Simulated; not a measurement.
# Tb2Yb2Ge2, r2SCAN: a self-consistent calculation at fixed positions

Program: an electronic-structure code (development build), plane waves with its own PAW datasets. The cell is a known structure type with other elements put in, at an estimated volume. It was generated, and needn't be a real material.

## Input

Lengths are in Å, energies in eV and positions fractional. Keys for the starting density, mixing and convergence are left out.

```yaml
crystal:
  lattice:
    - [0.0, 4.329755, 0.0]
    - [5.881879, -2.164877, 0.0]
    - [-1.339995, 2.164877, -5.902008]
  atoms:
    - { symbol: Tb, position: [0.19929, 0.80653, 0.40795] }
    - { symbol: Tb, position: [0.80071, 0.19347, 0.59205] }
    - { symbol: Yb, position: [0.4405, 0.65864, 0.77764] }
    - { symbol: Yb, position: [0.5595, 0.34136, 0.22236] }
    - { symbol: Ge, position: [0.15497, 0.11527, 0.80533] }
    - { symbol: Ge, position: [0.84503, 0.88473, 0.19467] }
kpoints:
  mp_grid: { grid: [5, 3, 3], shift: [0.5, 0.5, 0.0] }
magnetization:
  spin_polarized: false
scf:
  occupations: { method: fermi_dirac, width: 0.0683 }
  lower_state_search: standard
hamiltonian:
  pseudopotentials: { kind: paw }
  xc: r2scan
basis:
  ecutwfc: 500
```

## Result

- Free energy: -56121.1621 eV per cell, -9353.5270 eV per atom (its zero depends on the PAW datasets)
- Energy extrapolated to zero smearing: -56121.0874 eV per cell
- Valence electrons: 114
- k-points at the start of the run: 23
- Spin: not polarised

Electrons near each atom are the smooth valence density's integral over a sphere (radii in Å: Tb 1.40, Yb 1.40, Ge 1.40). The spheres may overlap, only waves up to 11 Å⁻¹ are summed, and the values aren't ionic charges.

| Atom | Electrons |
|---|---|
| Tb 1 | 17.14 |
| Tb 2 | 17.14 |
| Yb 3 | 22.00 |
| Yb 4 | 22.00 |
| Ge 5 | 13.21 |
| Ge 6 | 13.21 |

Long-wave Fourier components of the smooth valence density, as its integral over the cell times exp(-iG·r), in electrons:

| h k l | d, Å | Re | Im |
|---|---|---|---|
| 0 0 1 | 5.902 | -11.5 | 0.00 |
| 0 1 0 | 5.736 | 7.11 | 0.00 |
| 0 1 -1 | 4.661 | -3.58 | 0.00 |
| 1 0 0 | 3.927 | -13.9 | 0.00 |
| 1 -1 1 | 3.927 | -13.9 | 0.00 |
| 1 0 1 | 3.743 | 7.52 | 0.00 |
| 1 -1 0 | 3.743 | 7.52 | 0.00 |
| 0 1 1 | 3.722 | -8.64 | 0.00 |
| 0 0 2 | 2.951 | -36.1 | 0.00 |
| 1 0 -1 | 2.940 | -22.4 | 0.00 |
| 1 -1 2 | 2.940 | -22.4 | 0.00 |
| 0 1 -2 | 2.898 | 28.8 | 0.00 |
| 1 1 0 | 2.898 | 46.1 | 0.00 |
| 1 -2 1 | 2.898 | 46.1 | 0.00 |

This state isn't known to be the ground state.
